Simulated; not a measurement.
# TeTb2, PBE: a self-consistent calculation at fixed positions

Program: an electronic-structure code (development build), plane waves with its own PAW datasets. The system is an isolated atom, molecule or cluster in a periodic box.

## Input

Lengths are in Å, energies in eV and positions fractional. Keys for the starting density, mixing and convergence are left out.

```yaml
crystal:
  lattice:
    - [13.818016, 0.0, 0.0]
    - [0.0, 13.635935, 0.0]
    - [0.0, 0.0, 14.32011]
  atoms:
    - { symbol: Te, position: [0.543815418, 0.586605366, 0.410058064] }
    - { symbol: Tb, position: [0.592052683, 0.546358886, 0.606356214] }
    - { symbol: Tb, position: [0.407947317, 0.413394634, 0.393643786] }
kpoints:
  mp_grid: { grid: [1, 1, 1], shift: [0.0, 0.0, 0.0] }
magnetization:
  spin_polarized: false
scf:
  occupations: { method: fermi_dirac }
  lower_state_search: "off"
hamiltonian:
  pseudopotentials: { kind: paw }
  xc: pbe
basis:
  ecutwfc: 420
```

## Result

- Free energy: -26855.2695 eV per cell, -8951.7565 eV per atom (its zero depends on the PAW datasets)
- Energy extrapolated to zero smearing: -26854.3176 eV per cell
- Valence electrons: 54
- k-points at the start of the run: 1
- Spin: not polarised

Electrons near each atom are the smooth valence density's integral over a sphere (radii in Å: Te 1.40, Tb 1.40). The spheres may overlap, only waves up to 11 Å⁻¹ are summed, and the values aren't ionic charges.

| Atom | Electrons |
|---|---|
| Te 1 | 14.14 |
| Tb 2 | 16.83 |
| Tb 3 | 16.80 |

Long-wave Fourier components of the smooth valence density, as its integral over the cell times exp(-iG·r), in electrons:

| h k l | d, Å | Re | Im |
|---|---|---|---|
| 0 0 1 | 14.320 | -42.2 | -8.54 |
| 1 0 0 | 13.818 | -45.8 | 4.31 |
| 0 1 0 | 13.636 | -46.6 | 4.02 |
| 1 0 1 | 9.944 | 26.3 | 4.42 |
| 1 0 -1 | 9.944 | 45.5 | -11.5 |
| 0 1 1 | 9.875 | 32.0 | 2.43 |
| 0 1 -1 | 9.875 | 40.8 | -9.51 |
| 1 1 0 | 9.706 | 29.6 | -8.80 |
| 1 -1 0 | 9.706 | 49.4 | -0.32 |
| 1 1 1 | 8.034 | -11.6 | 4.12 |
| 1 1 -1 | 8.034 | -34.9 | 10.6 |
| 1 -1 1 | 8.034 | -33.1 | -8.13 |
| 1 -1 -1 | 8.034 | -44.1 | 8.15 |
| 0 0 2 | 7.160 | 14.3 | 13.2 |

This state isn't known to be the ground state.
